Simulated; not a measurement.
# TbPt3, r2SCANh: a self-consistent calculation at fixed positions

Program: an electronic-structure code (development build), plane waves with its own PAW datasets. The cell is strained, with displaced atoms. It was generated, and needn't be a real material.

## Input

Lengths are in Å, energies in eV and positions fractional. Keys for the starting density, mixing and convergence are left out.

```yaml
crystal:
  lattice:
    - [4.059361, -0.075857, 0.077726]
    - [-0.075857, 4.035886, 0.010055]
    - [0.077726, 0.010055, 4.171528]
  atoms:
    - { symbol: Tb, position: [0.956372, 0.102073, 0.9972] }
    - { symbol: Pt, position: [0.019283, 0.540524, 0.51348] }
    - { symbol: Pt, position: [0.46886, 0.981442, 0.448384] }
    - { symbol: Pt, position: [0.47254, 0.461575, 0.946787] }
kpoints:
  mp_grid: { grid: [3, 3, 3], shift: [0, 0, 0] }
magnetization:
  spin_polarized: false
scf:
  occupations: { method: gaussian, width: 0.1678 }
hamiltonian:
  pseudopotentials: { kind: paw }
  xc: r2scanh
basis:
  ecutwfc: 500
```

## Result

The hybrid ran on the mesh above. Its free energy and density were then corrected to a 5×5×4 mesh, by adding the change that an r2SCAN run showed between the two meshes.

- Free energy: -47558.1140 eV per cell, -11889.5285 eV per atom (its zero depends on the PAW datasets)
- Valence electrons: 73
- k-points at the start of the run: 14
- Spin: not polarised

Electrons near each atom are the smooth valence density's integral over a sphere (radii in Å: Tb 1.40, Pt 1.40). The spheres may overlap, only waves up to 11 Å⁻¹ are summed, and the values aren't ionic charges.

| Atom | Electrons |
|---|---|
| Tb 1 | 17.24 |
| Pt 2 | 17.21 |
| Pt 3 | 17.14 |
| Pt 4 | 17.27 |

Long-wave Fourier components of the smooth valence density, as the integral over the cell of the density times exp(-iG·r), in electrons:

| h k l | d, Å | Re | Im |
|---|---|---|---|
| 0 0 1 | 4.169 | 0.49 | 1.53 |
| 1 0 0 | 4.055 | 0.30 | -2.78 |
| 0 1 0 | 4.034 | -1.56 | -6.71 |
| 1 0 1 | 2.964 | 0.29 | 5.63 |
| 1 -1 0 | 2.915 | -3.63 | 5.97 |
| 0 1 1 | 2.908 | 0.69 | -20.5 |
| 0 1 -1 | 2.890 | -1.57 | -5.53 |
| 1 0 -1 | 2.853 | 0.35 | 3.49 |
| 1 1 0 | 2.808 | 0.29 | 0.79 |
| 1 -1 1 | 2.415 | 30.3 | 13.6 |
| 1 -1 -1 | 2.364 | 29.6 | 3.76 |
| 1 1 1 | 2.362 | 28.9 | 3.73 |
| 1 1 -1 | 2.297 | 31.9 | -5.09 |
| 0 0 2 | 2.085 | 25.6 | 7.56 |

This state isn't known to be the ground state. Spin polarisation was switched off, and a magnetic state may lie much lower.
